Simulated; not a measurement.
# Rh3Tb3In3, r2SCAN +U: a self-consistent calculation at fixed positions

Program: an electronic-structure code (development build), plane waves with its own PAW datasets. The cell is a known structure type with other elements put in, at an estimated volume. It was generated, and needn't be a real material.

## Input

Lengths are in Å, energies in eV and positions fractional. Keys for the starting density, mixing and convergence are left out.

```yaml
crystal:
  lattice:
    - [7.526246, 0.0, 0.0]
    - [-3.763123, 6.517922, 0.0]
    - [0.0, 0.0, 3.885151]
  atoms:
    - { symbol: Rh, position: [0.3333, 0.6667, 0.0] }
    - { symbol: Rh, position: [0.6667, 0.3333, 0.0] }
    - { symbol: Tb, position: [0.40603, 0.0, 0.5] }
    - { symbol: Tb, position: [0.59397, 0.59397, 0.5] }
    - { symbol: Tb, position: [0.0, 0.40603, 0.5] }
    - { symbol: In, position: [0.7427, 0.0, 0.0] }
    - { symbol: In, position: [0.2573, 0.2573, 0.0] }
    - { symbol: In, position: [0.0, 0.7427, 0.0] }
    - { symbol: Rh, position: [0.0, 0.0, 0.5] }
kpoints:
  mp_grid: { grid: [3, 3, 5], shift: [0.0, 0.0, 0.5] }
magnetization:
  spin_polarized: false
scf:
  occupations: { method: gaussian, width: 0.0748 }
hamiltonian:
  pseudopotentials: { kind: paw }
  xc: r2scan
  hubbard:
    projectors: all-electron-ortho-atomic
    sites:
      - { species: Rh, l: d, u_eff: 2.04 }
      - { species: Tb, l: f, u_eff: 7.43 }
basis:
  ecutwfc: 500
```

## Result

- Free energy: -65936.4009 eV per cell, -7326.2668 eV per atom (its zero depends on the PAW datasets)
- Energy extrapolated to zero smearing: -65936.3827 eV per cell
- Valence electrons: 147
- k-points at the start of the run: 23 (the crystal's symmetry wasn't imposed)
- Spin: not polarised

Electrons near each atom are the smooth valence density's integral over a sphere (radii in Å: Rh 1.40, Tb 1.40, In 1.40). The spheres may overlap, only waves up to 11 Å⁻¹ are summed, and the values aren't ionic charges.

| Atom | Electrons |
|---|---|
| Rh 1 | 16.40 |
| Rh 2 | 16.40 |
| Tb 3 | 16.69 |
| Tb 4 | 16.68 |
| Tb 5 | 16.69 |
| In 6 | 11.63 |
| In 7 | 11.63 |
| In 8 | 11.63 |
| Rh 9 | 16.46 |

Eigenvalues of the Hubbard occupation matrices (for one spin):

- Rh 1 4d: 0.83 0.84 0.85 0.88 0.89
- Rh 2 4d: 0.83 0.84 0.85 0.89 0.89
- Tb 3 4f: 0.01 0.01 0.01 1.00 1.00 1.00 1.00
- Tb 4 4f: 0.01 0.01 0.01 1.00 1.00 1.00 1.00
- Tb 5 4f: 0.00 0.01 0.01 1.00 1.00 1.00 1.00
- Rh 9 4d: 0.82 0.82 0.88 0.88 0.91

Long-wave Fourier components of the smooth valence density, as its integral over the cell times exp(-iG·r), in electrons:

| h k l | d, Å | Re | Im |
|---|---|---|---|
| 0 1 0 | 6.518 | -0.67 | 0.00 |
| 1 0 0 | 6.518 | -0.67 | 0.00 |
| 1 -1 0 | 6.518 | -0.69 | 0.00 |
| 0 0 1 | 3.885 | -0.28 | 0.00 |
| 1 1 0 | 3.763 | 11.2 | -8.41 |
| 1 -2 0 | 3.763 | 11.2 | -8.41 |
| 2 -1 0 | 3.763 | 11.2 | 8.41 |
| 0 1 1 | 3.337 | -7.88 | 0.00 |
| 0 1 -1 | 3.337 | -7.88 | 0.00 |
| 1 0 1 | 3.337 | -7.88 | 0.00 |
| 1 0 -1 | 3.337 | -7.88 | 0.00 |
| 1 -1 1 | 3.337 | -7.89 | 0.00 |
| 1 -1 -1 | 3.337 | -7.89 | 0.00 |
| 0 2 0 | 3.259 | 13.4 | 0.00 |

This state isn't known to be the ground state.
